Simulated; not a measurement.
# Rb2Cu3Au4Br2, a composed functional +U: a self-consistent calculation at fixed positions

Program: an electronic-structure code (development build), plane waves with its own PAW datasets. The cell is a known structure type with other elements put in, at an estimated volume. It was generated, and needn't be a real material.

## Input

Lengths are in Å, energies in eV and positions fractional. Keys for the starting density, mixing and convergence are left out.

```yaml
crystal:
  lattice:
    - [0.0, 6.12308, 0.0]
    - [6.12308, 0.0, 0.0]
    - [3.06154, 3.06154, -7.421543]
  atoms:
    - { symbol: Rb, position: [0.369, 0.369, 0.262] }
    - { symbol: Rb, position: [0.631, 0.631, 0.738] }
    - { symbol: Cu, position: [0.5, 0.0, 0.0] }
    - { symbol: Cu, position: [0.0, 0.5, 0.0] }
    - { symbol: Cu, position: [0.0, 0.0, 0.0] }
    - { symbol: Au, position: [0.25, 0.25, 0.0] }
    - { symbol: Au, position: [0.25, 0.75, 0.0] }
    - { symbol: Au, position: [0.75, 0.75, 0.0] }
    - { symbol: Au, position: [0.75, 0.25, 0.0] }
    - { symbol: Br, position: [0.75, 0.25, 0.5] }
    - { symbol: Br, position: [0.25, 0.75, 0.5] }
kpoints:
  mp_grid: { grid: [3, 3, 3], shift: [0.0, 0.0, 0.5] }
magnetization:
  spin_polarized: false
scf:
  occupations: { method: fermi_dirac }
  lower_state_search: "off"
hamiltonian:
  pseudopotentials: { kind: paw }
  xc: { exchange: { pbe: 0.62, rpw86: 0.38 }, correlation: lyp }
  hubbard:
    projectors: all-electron-ortho-atomic
    sites: [{ species: Cu, l: d, u_eff: 2.2 }]
basis:
  ecutwfc: 420
```

## Result

- Free energy: -84714.1875 eV per cell, -7701.2898 eV per atom (its zero depends on the PAW datasets)
- Energy extrapolated to zero smearing: -84714.1373 eV per cell
- Valence electrons: 165
- k-points at the start of the run: 6
- Spin: not polarised

Electrons near each atom are the smooth valence density's integral over a sphere (radii in Å: Rb 1.40, Cu 1.40, Au 1.40, Br 1.40). The spheres may overlap, only waves up to 11 Å⁻¹ are summed, and the values aren't ionic charges.

| Atom | Electrons |
|---|---|
| Rb 1 | 7.62 |
| Rb 2 | 7.62 |
| Cu 3 | 20.07 |
| Cu 4 | 20.07 |
| Cu 5 | 20.07 |
| Au 6 | 18.48 |
| Au 7 | 18.48 |
| Au 8 | 18.48 |
| Au 9 | 18.48 |
| Br 10 | 6.03 |
| Br 11 | 6.03 |

Eigenvalues of the Hubbard occupation matrices (for one spin):

- Cu 3 3d: 0.95 0.99 0.99 0.99 0.99
- Cu 4 3d: 0.95 0.99 0.99 0.99 0.99
- Cu 5 3d: 0.94 0.99 0.99 1.00 1.00

Long-wave Fourier components of the smooth valence density, as its integral over the cell times exp(-iG·r), in electrons:

| h k l | d, Å | Re | Im |
|---|---|---|---|
| 0 0 1 | 7.421 | 110 | 0.00 |
| 0 1 0 | 5.660 | 8.06 | 0.00 |
| 0 1 1 | 5.660 | 8.06 | 0.00 |
| 1 0 0 | 5.660 | 8.06 | 0.00 |
| 1 0 1 | 5.660 | 8.06 | 0.00 |
| 1 1 1 | 4.330 | -14.1 | 0.00 |
| 1 -1 0 | 4.330 | -14.1 | 0.00 |
| 0 1 2 | 3.848 | 24.4 | 0.00 |
| 0 1 -1 | 3.848 | 24.4 | 0.00 |
| 1 0 2 | 3.848 | 24.4 | 0.00 |
| 1 0 -1 | 3.848 | 24.4 | 0.00 |
| 1 1 0 | 3.740 | -8.55 | 0.00 |
| 1 1 2 | 3.740 | -8.55 | 0.00 |
| 1 -1 1 | 3.740 | -8.55 | 0.00 |

This state isn't known to be the ground state.
